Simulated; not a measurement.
# Cs2Y2Te6Zn2, r2SCAN: a self-consistent calculation at fixed positions

Program: an electronic-structure code (development build), plane waves with its own PAW datasets. The cell is a crystal's, with a point defect. It was generated, and needn't be a real material.

## Input

Lengths are in Å, energies in eV and positions fractional. Keys for the starting density, mixing and convergence are left out.

```yaml
crystal:
  lattice:
    - [4.220338, 0.007109, 0.024366]
    - [2.096627, -8.083028, 0.066945]
    - [-0.064493, 0.076091, -11.299795]
  atoms:
    - { symbol: Cs, position: [0.755476, 0.497191, 0.756734] }
    - { symbol: Cs, position: [0.245626, 0.495434, 0.237876] }
    - { symbol: "Y", position: [0.013945, 0.005526, 0.983354] }
    - { symbol: Te, position: [0.973171, 0.997646, 0.498409] }
    - { symbol: Zn, position: [0.444608, 0.074325, 0.755046] }
    - { symbol: Zn, position: [0.508223, 0.93383, 0.246172] }
    - { symbol: Te, position: [0.348663, 0.248363, 0.937733] }
    - { symbol: Te, position: [0.658228, 0.75086, 0.446672] }
    - { symbol: Te, position: [0.666424, 0.74056, 0.064594] }
    - { symbol: Te, position: [0.362162, 0.259994, 0.534374] }
    - { symbol: Te, position: [0.078069, 0.866607, 0.747934] }
    - { symbol: "Y", position: [0.964955, 0.121832, 0.264214] }
kpoints:
  mp_grid: { grid: [5, 3, 2], shift: [0.0, 0.5, 0.5] }
magnetization:
  spin_polarized: false
scf:
  occupations: { method: fermi_dirac, width: 0.0257 }
  lower_state_search: "off"
hamiltonian:
  pseudopotentials: { kind: paw }
  xc: r2scan
basis:
  ecutwfc: 500
```

## Result

- Free energy: -67716.6762 eV per cell, -5643.0564 eV per atom (its zero depends on the PAW datasets)
- Energy extrapolated to zero smearing: -67716.6711 eV per cell
- Valence electrons: 160
- k-points at the start of the run: 15
- Spin: not polarised

Electrons near each atom are the smooth valence density's integral over a sphere (radii in Å: Cs 1.40, Y 1.40, Te 1.40, Zn 1.40). The spheres may overlap, only waves up to 11 Å⁻¹ are summed, and the values aren't ionic charges.

| Atom | Electrons |
|---|---|
| Cs 1 | 6.70 |
| Cs 2 | 6.71 |
| Y 3 | 8.92 |
| Te 4 | 14.15 |
| Zn 5 | 11.28 |
| Zn 6 | 11.54 |
| Te 7 | 14.35 |
| Te 8 | 14.13 |
| Te 9 | 14.23 |
| Te 10 | 14.10 |
| Te 11 | 14.26 |
| Y 12 | 9.03 |

Long-wave Fourier components of the smooth valence density, as its integral over the cell times exp(-iG·r), in electrons:

| h k l | d, Å | Re | Im |
|---|---|---|---|
| 0 0 1 | 11.299 | -5.72 | 4.04 |
| 0 1 0 | 8.086 | 45.0 | 3.46 |
| 0 1 -1 | 6.618 | -17.1 | -3.19 |
| 0 1 1 | 6.534 | 5.45 | 3.75 |
| 0 0 2 | 5.649 | 7.93 | 5.42 |
| 0 1 -2 | 4.661 | -9.52 | -9.50 |
| 0 1 2 | 4.602 | 3.85 | -1.20 |
| 1 0 0 | 4.087 | -9.72 | -4.08 |
| 1 1 0 | 4.080 | -21.4 | 1.43 |
| 0 2 0 | 4.043 | -7.21 | 4.23 |
| 1 1 -1 | 3.855 | 5.34 | -11.1 |
| 1 0 -1 | 3.853 | -18.2 | -7.92 |
| 1 0 1 | 3.834 | 9.98 | 2.23 |
| 0 2 -1 | 3.823 | 0.97 | -2.84 |

This state isn't known to be the ground state.
